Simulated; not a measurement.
# W2Al2B2, r2SCAN +U with spin-orbit coupling: a self-consistent calculation at fixed positions

Program: an electronic-structure code (development build), plane waves with its own PAW datasets. The cell is strained, with displaced atoms. It was generated, and needn't be a real material.

## Input

Lengths are in Å, energies in eV and positions fractional. Keys for the starting density, mixing and convergence are left out.

```yaml
crystal:
  lattice:
    - [3.261271, 0.02181, 0.024655]
    - [1.58327, -7.067836, 0.061627]
    - [-0.023888, 0.021994, -3.189476]
  atoms:
    - { symbol: W, position: [0.982047, 0.171153, 0.745909] }
    - { symbol: W, position: [0.145391, 0.820164, 0.265998] }
    - { symbol: Al, position: [0.353727, 0.39696, 0.240341] }
    - { symbol: Al, position: [0.633975, 0.591413, 0.711222] }
    - { symbol: B, position: [0.444567, 0.060975, 0.232709] }
    - { symbol: B, position: [0.527535, 0.914413, 0.768869] }
kpoints:
  mp_grid: { grid: [6, 3, 6], shift: [0.0, 0.5, 0.0] }
magnetization:
  noncollinear: true
  spin_orbit: true
scf:
  occupations: { method: fermi_dirac }
hamiltonian:
  pseudopotentials: { kind: paw_fr }
  xc: r2scan
  hubbard:
    projectors: all-electron-ortho-atomic
    sites: [{ species: W, l: d, u_eff: 5.18 }]
basis:
  ecutwfc: 500
```

## Result

- Free energy: -22127.5352 eV per cell, -3687.9225 eV per atom (its zero depends on the PAW datasets)
- Energy extrapolated to zero smearing: -22127.5228 eV per cell
- Valence electrons: 40
- k-points at the start of the run: 56
- Spin: spinor wavefunctions, with every site's spin moment under 0.01 μB

Electrons near each atom are the smooth valence density's integral over a sphere (radii in Å: W 1.40, Al 1.40, B 1.15). The spheres may overlap, only waves up to 11 Å⁻¹ are summed, and the values aren't ionic charges.

| Atom | Electrons |
|---|---|
| W 1 | 12.69 |
| W 2 | 12.82 |
| Al 3 | 2.47 |
| Al 4 | 2.56 |
| B 5 | 3.29 |
| B 6 | 3.26 |

Eigenvalues of the Hubbard occupation matrices (spin and orbital together):

- W 1 5d: 0.37 0.37 0.43 0.43 0.51 0.51 0.60 0.60 0.67 0.67
- W 2 5d: 0.35 0.35 0.45 0.45 0.54 0.54 0.61 0.61 0.65 0.65

Long-wave Fourier components of the smooth valence density, as its integral over the cell times exp(-iG·r), in electrons:

| h k l | d, Å | Re | Im |
|---|---|---|---|
| 0 1 0 | 7.078 | 12.0 | 0.53 |
| 0 2 0 | 3.539 | -7.69 | -0.19 |
| 0 0 1 | 3.189 | -0.80 | 0.00 |
| 1 0 0 | 3.187 | 8.85 | -5.81 |
| 1 1 0 | 3.168 | 9.43 | -5.35 |
| 0 1 -1 | 2.923 | -11.1 | -0.82 |
| 0 1 1 | 2.892 | 10.9 | -0.30 |
| 1 -1 0 | 2.700 | -1.70 | 0.22 |
| 1 2 0 | 2.666 | -2.93 | 0.14 |
| 0 2 -1 | 2.386 | -6.77 | -0.47 |
| 0 3 0 | 2.359 | -9.89 | -0.77 |
| 0 2 1 | 2.353 | 7.60 | -0.02 |
| 1 1 -1 | 2.268 | -6.15 | 1.93 |
| 1 0 -1 | 2.268 | 4.24 | -1.50 |

A later search on this cell and these settings reached a lower state, so the state above isn't the ground state.
